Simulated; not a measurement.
# Rb2Re2O8, r2SCAN: a self-consistent calculation at fixed positions

Program: an electronic-structure code (development build), plane waves with its own PAW datasets. The cell is a known structure type with other elements put in, at an estimated volume. It was generated, and needn't be a real material.

## Input

Lengths are in Å, energies in eV and positions fractional. Keys for the starting density, mixing and convergence are left out.

```yaml
crystal:
  lattice:
    - [0.0, 5.76088836, 0.0]
    - [5.76088836, 0.0, 0.0]
    - [2.88044368, 2.88044368, -6.40069186]
  atoms:
    - { symbol: Rb, position: [0.125, 0.375, 0.25] }
    - { symbol: Rb, position: [0.875, 0.625, 0.75] }
    - { symbol: Re, position: [0.375, 0.125, 0.75] }
    - { symbol: Re, position: [0.625, 0.875, 0.25] }
    - { symbol: O, position: [0.4188, 0.2673, 0.9078] }
    - { symbol: O, position: [0.7673, 0.6734, 0.4078] }
    - { symbol: O, position: [0.1734, 0.8249, 0.9078] }
    - { symbol: O, position: [0.3249, 0.9188, 0.4078] }
    - { symbol: O, position: [0.5812, 0.7327, 0.0922] }
    - { symbol: O, position: [0.2327, 0.3266, 0.5922] }
    - { symbol: O, position: [0.8266, 0.1751, 0.0922] }
    - { symbol: O, position: [0.6751, 0.0812, 0.5922] }
kpoints:
  mp_grid: { grid: [4, 4, 3], shift: [0.5, 0.5, 0.5] }
magnetization:
  spin_polarized: false
scf:
  occupations: { method: fermi_dirac }
  lower_state_search: "off"
hamiltonian:
  pseudopotentials: { kind: paw }
  xc: r2scan
basis:
  ecutwfc: 500
```

## Result

- Free energy: -32869.5870 eV per cell, -2739.1322 eV per atom (its zero depends on the PAW datasets)
- Energy extrapolated to zero smearing: -32869.5870 eV per cell
- Valence electrons: 96
- k-points at the start of the run: 24
- Spin: not polarised

Electrons near each atom are the smooth valence density's integral over a sphere (radii in Å: Rb 1.40, Re 1.40, O 0.95). The spheres may overlap, only waves up to 11 Å⁻¹ are summed, and the values aren't ionic charges.

| Atom | Electrons |
|---|---|
| Rb 1 | 7.49 |
| Rb 2 | 7.49 |
| Re 3 | 15.14 |
| Re 4 | 15.14 |
| O 5 | 5.71 |
| O 6 | 5.71 |
| O 7 | 5.71 |
| O 8 | 5.71 |
| O 9 | 5.71 |
| O 10 | 5.71 |
| O 11 | 5.71 |
| O 12 | 5.71 |

Long-wave Fourier components of the smooth valence density, as its integral over the cell times exp(-iG·r), in electrons:

| h k l | d, Å | Re | Im |
|---|---|---|---|
| 0 1 0 | 5.253 | 15.3 | 0.00 |
| 0 1 1 | 5.253 | 15.3 | 0.00 |
| 1 0 0 | 5.253 | -15.3 | 0.00 |
| 1 0 1 | 5.253 | 15.3 | 0.00 |
| 1 1 0 | 3.437 | -30.4 | 0.00 |
| 1 1 2 | 3.437 | 30.4 | 0.00 |
| 1 -1 1 | 3.437 | 30.4 | 0.00 |
| 1 -1 -1 | 3.437 | -30.4 | 0.00 |
| 0 1 2 | 3.429 | -14.1 | 0.00 |
| 0 1 -1 | 3.429 | -14.1 | 0.00 |
| 1 0 2 | 3.429 | 14.1 | 0.00 |
| 1 0 -1 | 3.429 | -14.1 | 0.00 |
| 0 0 2 | 3.200 | -11.1 | 0.00 |
| 0 2 1 | 2.880 | 7.48 | 0.00 |

This state isn't known to be the ground state.
